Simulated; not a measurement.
# O6Cd2Pd2, a composed functional: a self-consistent calculation at fixed positions

Program: an electronic-structure code (development build), plane waves with its own PAW datasets. The cell is a known structure type with other elements put in, at an estimated volume. It was generated, and needn't be a real material.

## Input

Lengths are in Å, energies in eV and positions fractional. Keys for the starting density, mixing and convergence are left out.

```yaml
crystal:
  lattice:
    - [2.56799523, 0.0, 0.0]
    - [1.28399762, -4.1998506, 0.0]
    - [0.0, 0.0, -6.37096399]
  atoms:
    - { symbol: O, position: [0.073, 0.854, 0.75] }
    - { symbol: O, position: [0.927, 0.146, 0.25] }
    - { symbol: Cd, position: [0.0, 0.0, 0.0] }
    - { symbol: Cd, position: [0.0, 0.0, 0.5] }
    - { symbol: O, position: [0.363, 0.274, 0.559] }
    - { symbol: O, position: [0.637, 0.726, 0.059] }
    - { symbol: O, position: [0.637, 0.726, 0.441] }
    - { symbol: O, position: [0.363, 0.274, 0.941] }
    - { symbol: Pd, position: [0.253, 0.494, 0.25] }
    - { symbol: Pd, position: [0.747, 0.506, 0.75] }
kpoints:
  mp_grid: { grid: [7, 4, 3], shift: [0.0, 0.5, 0.5] }
magnetization:
  spin_polarized: false
scf:
  occupations: { method: gaussian, width: 0.0118 }
  lower_state_search: "off"
hamiltonian:
  pseudopotentials: { kind: paw }
  xc: { exchange: b88, correlation: lda }
basis:
  ecutwfc: 420
```

## Result

- Free energy: -34145.8207 eV per cell, -3414.5821 eV per atom (its zero depends on the PAW datasets)
- Energy extrapolated to zero smearing: -34145.8204 eV per cell
- Valence electrons: 112
- k-points at the start of the run: 28
- Spin: not polarised

Electrons near each atom are the smooth valence density's integral over a sphere (radii in Å: O 0.95, Cd 1.40, Pd 1.40). The spheres may overlap, only waves up to 11 Å⁻¹ are summed, and the values aren't ionic charges.

| Atom | Electrons |
|---|---|
| O 1 | 6.35 |
| O 2 | 6.35 |
| Cd 3 | 23.09 |
| Cd 4 | 23.09 |
| O 5 | 6.23 |
| O 6 | 6.23 |
| O 7 | 6.23 |
| O 8 | 6.23 |
| Pd 9 | 18.69 |
| Pd 10 | 18.69 |

Long-wave Fourier components of the smooth valence density, as its integral over the cell times exp(-iG·r), in electrons:

| h k l | d, Å | Re | Im |
|---|---|---|---|
| 0 1 0 | 4.200 | 6.69 | 0.00 |
| 0 1 1 | 3.506 | -1.65 | 0.00 |
| 0 1 -1 | 3.506 | 1.65 | 0.00 |
| 0 0 2 | 3.186 | 7.98 | 0.00 |
| 0 1 2 | 2.538 | 37.0 | 0.00 |
| 0 1 -2 | 2.538 | 37.0 | 0.00 |
| 1 0 0 | 2.456 | 19.4 | 0.00 |
| 1 1 0 | 2.456 | 19.3 | 0.00 |
| 1 1 1 | 2.291 | 10.8 | 0.00 |
| 1 1 -1 | 2.291 | -10.8 | 0.00 |
| 1 0 1 | 2.291 | -10.8 | 0.00 |
| 1 0 -1 | 2.291 | 10.8 | 0.00 |
| 0 2 0 | 2.100 | 21.4 | 0.00 |
| 0 2 1 | 1.994 | -6.18 | 0.00 |

This state isn't known to be the ground state.
